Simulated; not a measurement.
# EuMg2Sb2, r2SCAN: a self-consistent calculation at fixed positions

Program: an electronic-structure code (development build), plane waves with its own PAW datasets. The cell is a known structure type with other elements put in, at an estimated volume. It was generated, and needn't be a real material.

## Input

Lengths are in Å, energies in eV and positions fractional. Keys for the starting density, mixing and convergence are left out.

```yaml
crystal:
  lattice:
    - [4.762343, 0.0, 0.0]
    - [-2.381172, 4.124312, 0.0]
    - [0.0, 0.0, 7.746472]
  atoms:
    - { symbol: Eu, position: [0.0, 0.0, 0.0] }
    - { symbol: Mg, position: [0.3333, 0.6667, 0.6315] }
    - { symbol: Mg, position: [0.6667, 0.3333, 0.3685] }
    - { symbol: Sb, position: [0.3333, 0.6667, 0.246] }
    - { symbol: Sb, position: [0.6667, 0.3333, 0.754] }
kpoints:
  mp_grid: { grid: [5, 5, 3], shift: [0.0, 0.0, 0.0] }
magnetization:
  spin_polarized: false
scf:
  occupations: { method: gaussian, width: 0.013 }
  lower_state_search: standard
hamiltonian:
  pseudopotentials: { kind: paw }
  xc: r2scan
basis:
  ecutwfc: 500
```

## Result

- Free energy: -25627.9762 eV per cell, -5125.5952 eV per atom (its zero depends on the PAW datasets)
- Valence electrons: 67
- Spin: not polarised

Electrons near each atom are the smooth valence density's integral over a sphere (radii in Å: Eu 1.40, Mg 1.40, Sb 1.40). The spheres may overlap, only waves up to 11 Å⁻¹ are summed, and the values aren't ionic charges.

| Atom | Electrons |
|---|---|
| Eu 1 | 14.67 |
| Mg 2 | 8.80 |
| Mg 3 | 8.80 |
| Sb 4 | 13.26 |
| Sb 5 | 13.26 |

Long-wave Fourier components of the smooth valence density, as its integral over the cell times exp(-iG·r), in electrons:

| h k l | d, Å | Re | Im |
|---|---|---|---|
| 0 0 1 | 7.747 | 3.36 | 0.00 |
| 0 1 0 | 4.124 | -7.05 | 0.00 |
| 1 0 0 | 4.124 | -7.05 | 0.00 |
| 1 -1 0 | 4.124 | -7.07 | 0.00 |
| 0 0 2 | 3.873 | -11.2 | 0.00 |
| 0 1 1 | 3.640 | 24.3 | 0.00 |
| 0 1 -1 | 3.640 | 7.86 | 0.00 |
| 1 0 1 | 3.640 | 7.86 | 0.00 |
| 1 0 -1 | 3.640 | 24.3 | 0.00 |
| 1 -1 1 | 3.640 | 24.3 | 0.00 |
| 1 -1 -1 | 3.640 | 7.87 | 0.00 |
| 0 1 2 | 2.823 | 30.7 | 0.00 |
| 0 1 -2 | 2.823 | 5.57 | 0.00 |
| 1 0 2 | 2.823 | 5.57 | 0.00 |

This state isn't known to be the ground state.
